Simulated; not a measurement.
# As8La6, r2SCAN: a self-consistent calculation at fixed positions

Program: an electronic-structure code (development build), plane waves with its own PAW datasets. The cell is a known structure type with other elements put in, then strained and with its atoms displaced. It was generated, and needn't be a real material.

## Input

Lengths are in Å, energies in eV and positions fractional. Keys for the starting density, mixing and convergence are left out.

```yaml
crystal:
  lattice:
    - [-7.434305, 0.285481, 2.722324]
    - [0.187042, -0.079268, 5.90959]
    - [-0.298413, 8.75282, 2.836026]
  atoms:
    - { symbol: As, position: [0.803582, 0.83903, 0.996894] }
    - { symbol: As, position: [0.159495, 0.667044, 0.000342] }
    - { symbol: As, position: [0.656776, 0.929303, 0.508115] }
    - { symbol: As, position: [0.33179, 0.077695, 0.517413] }
    - { symbol: As, position: [0.329333, 0.410961, 0.835103] }
    - { symbol: As, position: [0.66706, 0.549358, 0.153436] }
    - { symbol: As, position: [0.153105, 0.986525, 0.356587] }
    - { symbol: As, position: [0.829856, 0.490954, 0.641866] }
    - { symbol: La, position: [0.996233, 0.259035, 0.003162] }
    - { symbol: La, position: [0.483134, 0.526077, 0.492958] }
    - { symbol: La, position: [0.485004, 0.151935, 0.167819] }
    - { symbol: La, position: [0.494127, 0.802986, 0.832562] }
    - { symbol: La, position: [0.005135, 0.88293, 0.664144] }
    - { symbol: La, position: [0.984516, 0.561274, 0.336292] }
kpoints:
  mp_grid: { grid: [3, 4, 2], shift: [0.5, 0.5, 0.5] }
magnetization:
  spin_polarized: false
scf:
  occupations: { method: fermi_dirac, width: 0.0703 }
  lower_state_search: "off"
hamiltonian:
  pseudopotentials: { kind: paw }
  xc: r2scan
basis:
  ecutwfc: 500
```

## Result

- Free energy: -76521.6388 eV per cell, -5465.8313 eV per atom (its zero depends on the PAW datasets)
- Energy extrapolated to zero smearing: -76521.5717 eV per cell
- Valence electrons: 186
- k-points at the start of the run: 12
- Spin: not polarised

Electrons near each atom are the smooth valence density's integral over a sphere (radii in Å: As 1.40, La 1.40). The spheres may overlap, only waves up to 11 Å⁻¹ are summed, and the values aren't ionic charges.

| Atom | Electrons |
|---|---|
| As 1 | 14.26 |
| As 2 | 14.23 |
| As 3 | 14.21 |
| As 4 | 14.25 |
| As 5 | 14.22 |
| As 6 | 14.28 |
| As 7 | 14.23 |
| As 8 | 14.17 |
| La 9 | 8.18 |
| La 10 | 8.20 |
| La 11 | 8.17 |
| La 12 | 8.22 |
| La 13 | 8.21 |
| La 14 | 8.20 |

Long-wave Fourier components of the smooth valence density, as its integral over the cell times exp(-iG·r), in electrons:

| h k l | d, Å | Re | Im |
|---|---|---|---|
| 0 0 1 | 8.766 | -2.73 | 2.43 |
| 1 0 0 | 7.495 | -1.31 | 0.20 |
| 1 0 1 | 5.957 | 12.2 | 0.25 |
| 1 0 -1 | 5.468 | 6.51 | 3.88 |
| 0 1 0 | 5.426 | -2.41 | 22.0 |
| 0 1 1 | 5.259 | -26.9 | 0.75 |
| 1 1 1 | 5.158 | -2.46 | 20.7 |
| 1 1 0 | 5.128 | -20.7 | -2.61 |
| 0 0 2 | 4.383 | 33.1 | -3.94 |
| 0 1 -1 | 4.160 | -22.5 | 18.2 |
| 1 1 2 | 3.978 | -27.4 | 19.8 |
| 0 1 2 | 3.941 | 19.9 | 24.8 |
| 1 1 -1 | 3.938 | 20.9 | 27.0 |
| 1 0 2 | 3.934 | 36.0 | 4.88 |

This state isn't known to be the ground state.
